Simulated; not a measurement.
# Ta2, PBE: a self-consistent calculation at fixed positions

Program: an electronic-structure code (development build), plane waves with its own PAW datasets. The system is an isolated atom, molecule or cluster in a periodic box.

## Input

Lengths are in Å, energies in eV and positions fractional. Keys for the starting density, mixing and convergence are left out.

```yaml
crystal:
  lattice:
    - [8.840833, 0.0, 0.0]
    - [0.0, 13.053894, 0.0]
    - [0.0, 0.0, 10.584645]
  atoms:
    - { symbol: Ta, position: [0.464113722, 0.330262991, 0.391572333], spin: 3.0 }
    - { symbol: Ta, position: [0.535886278, 0.669737009, 0.608427667], spin: 3.0 }
kpoints:
  mp_grid: { grid: [1, 1, 1], shift: [0.0, 0.0, 0.0] }
magnetization:
  spin_polarized: true
scf:
  occupations: { method: gaussian, width: 0.0373 }
hamiltonian:
  pseudopotentials: { kind: paw }
  xc: pbe
basis:
  ecutwfc: 420
```

## Result

- Free energy: -19848.3397 eV per cell, -9924.1699 eV per atom (its zero depends on the PAW datasets)
- Energy extrapolated to zero smearing: -19848.3397 eV per cell
- Valence electrons: 26
- k-points at the start of the run: 1 (the crystal's symmetry wasn't imposed)
- Spin: collinear
- Total spin moment of the cell: about 6.0 μB

Electrons near each atom are the smooth valence density's integral over a sphere (radii in Å: Ta 1.40). The spheres may overlap, only waves up to 11 Å⁻¹ are summed, and the values aren't ionic charges. The spin moments are the program's own, from other spheres that don't overlap.

| Atom | Electrons | Spin moment, μB |
|---|---|---|
| Ta 1 | 10.72 | 2.89 |
| Ta 2 | 10.72 | 2.91 |

Long-wave Fourier components of the smooth valence density, as its integral over the cell times exp(-iG·r), in electrons:

| h k l | d, Å | Re | Im |
|---|---|---|---|
| 0 1 0 | 13.054 | -12.0 | 0.02 |
| 0 0 1 | 10.585 | -18.8 | 0.01 |
| 1 0 0 | 8.841 | -22.9 | 0.00 |
| 0 1 1 | 8.222 | -4.05 | -0.01 |
| 0 1 -1 | 8.222 | 21.5 | -0.01 |
| 1 1 0 | 7.320 | 6.21 | -0.01 |
| 1 -1 0 | 7.320 | 15.0 | 0.01 |
| 1 0 1 | 6.785 | 13.6 | -0.01 |
| 1 0 -1 | 6.785 | 19.8 | 0.00 |
| 0 2 0 | 6.527 | -11.6 | 0.00 |
| 1 1 1 | 6.021 | 8.24 | 0.02 |
| 1 1 -1 | 6.021 | -17.3 | 0.00 |
| 1 -1 1 | 6.021 | -20.8 | 0.00 |
| 1 -1 -1 | 6.021 | -1.05 | -0.03 |

A later search on this cell and these settings reached a state 1.8 meV per atom lower, so the state above isn't the ground state.
